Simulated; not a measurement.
# Cr2Cl2O2, PBE: a self-consistent calculation at fixed positions

Program: an electronic-structure code (development build), plane waves with its own PAW datasets. The cell is a known structure type with other elements put in, then strained and with its atoms displaced. It was generated, and needn't be a real material.

## Input

Lengths are in Å, energies in eV and positions fractional. Keys for the starting density, mixing and convergence are left out.

```yaml
crystal:
  lattice:
    - [3.689086, -0.025704, -0.006525]
    - [-0.02244, 3.191036, -0.009677]
    - [-0.013654, -0.023195, 7.743497]
  atoms:
    - { symbol: Cr, position: [0.990714, 0.512935, 0.113443] }
    - { symbol: Cr, position: [0.507649, 0.985461, 0.894219] }
    - { symbol: Cl, position: [0.012688, 0.983588, 0.33409] }
    - { symbol: Cl, position: [0.511731, 0.533676, 0.677406] }
    - { symbol: O, position: [0.001902, 0.007151, 0.938298] }
    - { symbol: O, position: [0.491252, 0.471528, 0.053044] }
kpoints:
  mp_grid: { grid: [5, 6, 3], shift: [0.5, 0.0, 0.0] }
magnetization:
  spin_polarized: false
scf:
  occupations: { method: fermi_dirac }
  lower_state_search: "off"
hamiltonian:
  pseudopotentials: { kind: paw }
  xc: pbe
basis:
  ecutwfc: 420
```

## Result

- Free energy: -10051.0927 eV per cell, -1675.1821 eV per atom (its zero depends on the PAW datasets)
- Energy extrapolated to zero smearing: -10050.9083 eV per cell
- Valence electrons: 54
- k-points at the start of the run: 46
- Spin: not polarised

Electrons near each atom are the smooth valence density's integral over a sphere (radii in Å: Cr 1.40, Cl 1.28, O 0.95). The spheres may overlap, only waves up to 11 Å⁻¹ are summed, and the values aren't ionic charges.

| Atom | Electrons |
|---|---|
| Cr 1 | 13.99 |
| Cr 2 | 14.30 |
| Cl 3 | 6.25 |
| Cl 4 | 6.28 |
| O 5 | 5.76 |
| O 6 | 5.78 |

Long-wave Fourier components of the smooth valence density, as its integral over the cell times exp(-iG·r), in electrons:

| h k l | d, Å | Re | Im |
|---|---|---|---|
| 0 0 1 | 7.743 | 24.7 | 0.03 |
| 0 0 2 | 3.872 | 6.43 | 0.58 |
| 1 0 0 | 3.689 | 0.00 | 0.76 |
| 1 0 -1 | 3.335 | -0.12 | 16.8 |
| 1 0 1 | 3.326 | -1.15 | -15.7 |
| 0 1 0 | 3.191 | 0.13 | 1.86 |
| 0 1 -1 | 2.956 | 0.58 | -8.95 |
| 0 1 1 | 2.944 | -0.55 | 8.57 |
| 1 0 -2 | 2.675 | -1.11 | 6.67 |
| 1 0 2 | 2.666 | -0.43 | -6.80 |
| 0 0 3 | 2.581 | 1.20 | 0.28 |
| 0 1 -2 | 2.470 | 0.98 | -25.7 |
| 0 1 2 | 2.455 | 0.60 | 23.8 |
| 1 -1 0 | 2.430 | -3.55 | -0.44 |

This state isn't known to be the ground state.
